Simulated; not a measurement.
# O2NaCu, HSE06: a self-consistent calculation at fixed positions

Program: an electronic-structure code (development build), plane waves with its own PAW datasets. The cell is a known structure type with other elements put in, at an estimated volume. It was generated, and needn't be a real material.

## Input

Lengths are in Å, energies in eV and positions fractional. Keys for the starting density, mixing and convergence are left out.

```yaml
crystal:
  lattice:
    - [0.0, 2.89188994, 0.0]
    - [2.84638744, -1.44594446, 0.0]
    - [-0.57610296, 1.44594446, -5.3745056]
  atoms:
    - { symbol: O, position: [0.278, 0.761, 0.205], spin: 0.0 }
    - { symbol: O, position: [0.722, 0.239, 0.795], spin: 0.0 }
    - { symbol: Na, position: [0.5, 0.5, 0.5], spin: 0.0 }
    - { symbol: Cu, position: [0.0, 0.0, 0.0], spin: 1.0 }
kpoints:
  mp_grid: { grid: [7, 6, 4], shift: [0, 0, 0] }
magnetization:
  spin_polarized: true
scf:
  occupations: { method: gaussian, width: 0.1223 }
hamiltonian:
  pseudopotentials: { kind: paw }
  xc: hse06
basis:
  ecutwfc: 420
```

## Result

- Free energy: -9243.1933 eV per cell, -2310.7983 eV per atom (its zero depends on the PAW datasets)
- Energy extrapolated to zero smearing: -9243.1933 eV per cell
- Valence electrons: 40
- k-points at the start of the run: 86
- Spin: collinear
- Total spin moment of the cell: about 2.0 μB

Electrons near each atom are the smooth valence density's integral over a sphere (radii in Å: O 0.95, Na 1.40, Cu 1.40). The spheres may overlap, only waves up to 11 Å⁻¹ are summed, and the values aren't ionic charges. The spin moments are the program's own, from other spheres that don't overlap.

| Atom | Electrons | Spin moment, μB |
|---|---|---|
| O 1 | 5.62 | 0.50 |
| O 2 | 5.62 | 0.50 |
| Na 3 | 8.52 | 0.01 |
| Cu 4 | 18.80 | 1.00 |

Long-wave Fourier components of the smooth valence density, as its integral over the cell times exp(-iG·r), in electrons:

| h k l | d, Å | Re | Im |
|---|---|---|---|
| 0 0 1 | 5.375 | 12.3 | 0.00 |
| 0 1 0 | 2.830 | 8.03 | 0.00 |
| 0 0 2 | 2.687 | 12.9 | 0.00 |
| 0 1 -1 | 2.622 | 12.1 | 0.00 |
| 1 0 0 | 2.532 | 5.65 | 0.00 |
| 1 -1 1 | 2.532 | 5.65 | 0.00 |
| 1 0 1 | 2.477 | 11.5 | 0.00 |
| 1 -1 0 | 2.477 | 11.5 | 0.00 |
| 0 1 1 | 2.401 | 26.2 | 0.00 |
| 1 0 -1 | 2.141 | 23.4 | 0.00 |
| 1 -1 2 | 2.141 | 23.4 | 0.00 |
| 0 1 -2 | 2.062 | 2.49 | 0.00 |
| 1 0 2 | 2.045 | 3.78 | 0.00 |
| 1 -1 -1 | 2.045 | 3.78 | 0.00 |

This state isn't known to be the ground state.
